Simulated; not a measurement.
# Na5ReO6, PBE: a self-consistent calculation at fixed positions

Program: an electronic-structure code (development build), plane waves with its own PAW datasets. The cell is a slab in vacuum. It was generated, and needn't be a real material.

## Input

Lengths are in Å, energies in eV and positions fractional. Keys for the starting density, mixing and convergence are left out.

```yaml
crystal:
  lattice:
    - [8.023819, 0.0, 0.0]
    - [-0.596507, 4.995098, 0.0]
    - [0.0, 0.0, 19.23112002]
  atoms:
    - { symbol: Na, position: [0.927391, 0.404091, 0.44927947], spin: 0.6 }
    - { symbol: Na, position: [0.776094, 0.828632, 0.50161851], spin: 0.6 }
    - { symbol: Na, position: [0.254345, 0.328047, 0.5017453], spin: 0.6 }
    - { symbol: Na, position: [0.424678, 0.889714, 0.44931588], spin: 0.6 }
    - { symbol: Na, position: [0.15799, 0.771482, 0.54987754], spin: 0.6 }
    - { symbol: Re, position: [0.618708, 0.277632, 0.55800806], spin: -1.75 }
    - { symbol: O, position: [0.038904, 0.069746, 0.4880578], spin: 0.6 }
    - { symbol: O, position: [0.537556, 0.523667, 0.51326287], spin: 0.6 }
    - { symbol: O, position: [0.647439, 0.185198, 0.46451738], spin: 0.6 }
    - { symbol: O, position: [0.149476, 0.688111, 0.44199194], spin: 0.6 }
    - { symbol: O, position: [0.429323, 0.087321, 0.54704413], spin: 0.6 }
    - { symbol: O, position: [0.822342, 0.469501, 0.54740066], spin: 0.6 }
kpoints:
  mp_grid: { grid: [3, 4, 1], shift: [0.5, 0.5, 0.0] }
magnetization:
  spin_polarized: true
scf:
  occupations: { method: fermi_dirac }
  lower_state_search: "off"
hamiltonian:
  pseudopotentials: { kind: paw }
  xc: pbe
efield:
  axis: 3
  dipole_correction: true
  amplitude: -0.276
basis:
  ecutwfc: 420
```

## Result

- Free energy: -21698.4995 eV per cell, -1808.2083 eV per atom (its zero depends on the PAW datasets)
- Valence electrons: 96
- Spin: collinear
- Total spin moment of the cell: about -0.1 μB

Electrons near each atom are the smooth valence density's integral over a sphere (radii in Å: Na 1.40, Re 1.40, O 0.95). The spheres may overlap, only waves up to 11 Å⁻¹ are summed, and the values aren't ionic charges. The spin moments are the program's own, from other spheres that don't overlap.

| Atom | Electrons | Spin moment, μB |
|---|---|---|
| Na 1 | 8.67 | 0.00 |
| Na 2 | 8.61 | 0.00 |
| Na 3 | 8.67 | 0.00 |
| Na 4 | 8.51 | 0.00 |
| Na 5 | 8.48 | 0.00 |
| Re 6 | 15.43 | -0.26 |
| O 7 | 5.48 | 0.46 |
| O 8 | 5.85 | -0.13 |
| O 9 | 5.69 | -0.09 |
| O 10 | 5.45 | 0.53 |
| O 11 | 5.87 | 0.01 |
| O 12 | 5.75 | 0.02 |

Long-wave Fourier components of the smooth valence density, as its integral over the cell times exp(-iG·r), in electrons:

| h k l | d, Å | Re | Im |
|---|---|---|---|
| 0 0 1 | 19.231 | -91.7 | 2.67 |
| 0 0 2 | 9.616 | 79.6 | -4.55 |
| 1 0 0 | 7.967 | -6.49 | 4.39 |
| 1 0 1 | 7.361 | 3.08 | -8.40 |
| 1 0 -1 | 7.361 | 8.90 | 0.20 |
| 0 0 3 | 6.410 | -62.2 | 5.26 |
| 1 0 2 | 6.135 | 0.36 | 11.0 |
| 1 0 -2 | 6.135 | -9.61 | -4.31 |
| 0 1 0 | 4.995 | -2.24 | -8.53 |
| 1 0 3 | 4.994 | -2.93 | -12.0 |
| 1 0 -3 | 4.994 | 8.56 | 7.06 |
| 0 1 1 | 4.835 | 5.46 | 7.05 |
| 0 1 -1 | 4.835 | -1.47 | 9.08 |
| 0 0 4 | 4.808 | 42.6 | -4.89 |

This state isn't known to be the ground state.
